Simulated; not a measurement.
# Ga2Fe3Hf, PBE: a self-consistent calculation at fixed positions

Program: an electronic-structure code (development build), plane waves with its own PAW datasets. The cell is a known structure type with other elements put in, then strained and with its atoms displaced. It was generated, and needn't be a real material.

## Input

Lengths are in Å, energies in eV and positions fractional. Keys for the starting density, mixing and convergence are left out.

```yaml
crystal:
  lattice:
    - [2.652706, 4.58285, 0.037945]
    - [-2.616438, 4.561911, 0.000863]
    - [0.023261, 0.014055, 3.349297]
  atoms:
    - { symbol: Ga, position: [0.336089, 0.310426, 0.00683] }
    - { symbol: Ga, position: [0.651451, 0.687701, 0.995161] }
    - { symbol: Fe, position: [0.506815, 0.507968, 0.518901] }
    - { symbol: Fe, position: [0.499427, 0.995235, 0.487264] }
    - { symbol: Fe, position: [0.027365, 0.481476, 0.534497] }
    - { symbol: Hf, position: [0.005849, 0.007394, 0.949206] }
kpoints:
  mp_grid: { grid: [4, 4, 5], shift: [0.0, 0.0, 0.0] }
magnetization:
  spin_polarized: false
scf:
  occupations: { method: fermi_dirac }
  lower_state_search: "off"
hamiltonian:
  pseudopotentials: { kind: paw }
  xc: pbe
basis:
  ecutwfc: 420
```

## Result

- Free energy: -36727.4894 eV per cell, -6121.2482 eV per atom (its zero depends on the PAW datasets)
- Energy extrapolated to zero smearing: -36727.3412 eV per cell
- Valence electrons: 100
- k-points at the start of the run: 42
- Spin: not polarised

Electrons near each atom are the smooth valence density's integral over a sphere (radii in Å: Ga 1.40, Fe 1.40, Hf 1.40). The spheres may overlap, only waves up to 11 Å⁻¹ are summed, and the values aren't ionic charges.

| Atom | Electrons |
|---|---|
| Ga 1 | 13.18 |
| Ga 2 | 13.12 |
| Fe 3 | 16.17 |
| Fe 4 | 16.50 |
| Fe 5 | 16.25 |
| Hf 6 | 23.77 |

Long-wave Fourier components of the smooth valence density, as its integral over the cell times exp(-iG·r), in electrons:

| h k l | d, Å | Re | Im |
|---|---|---|---|
| 1 0 0 | 4.581 | -4.53 | -3.08 |
| 1 1 0 | 4.572 | -4.89 | -3.32 |
| 0 1 0 | 4.550 | -0.49 | -1.54 |
| 0 0 1 | 3.349 | 0.64 | 8.84 |
| 1 0 1 | 2.725 | 17.0 | 7.50 |
| 1 1 1 | 2.713 | 17.0 | 4.02 |
| 0 1 -1 | 2.707 | 19.3 | -0.98 |
| 1 1 -1 | 2.691 | 15.1 | -5.87 |
| 0 1 1 | 2.687 | 18.9 | 0.22 |
| 1 0 -1 | 2.683 | 16.8 | -6.49 |
| 2 1 0 | 2.647 | 22.3 | 3.81 |
| 1 -1 0 | 2.634 | 22.1 | 4.11 |
| 1 2 0 | 2.629 | 21.5 | 0.30 |
| 2 0 0 | 2.290 | 35.6 | -5.48 |

This state isn't known to be the ground state.
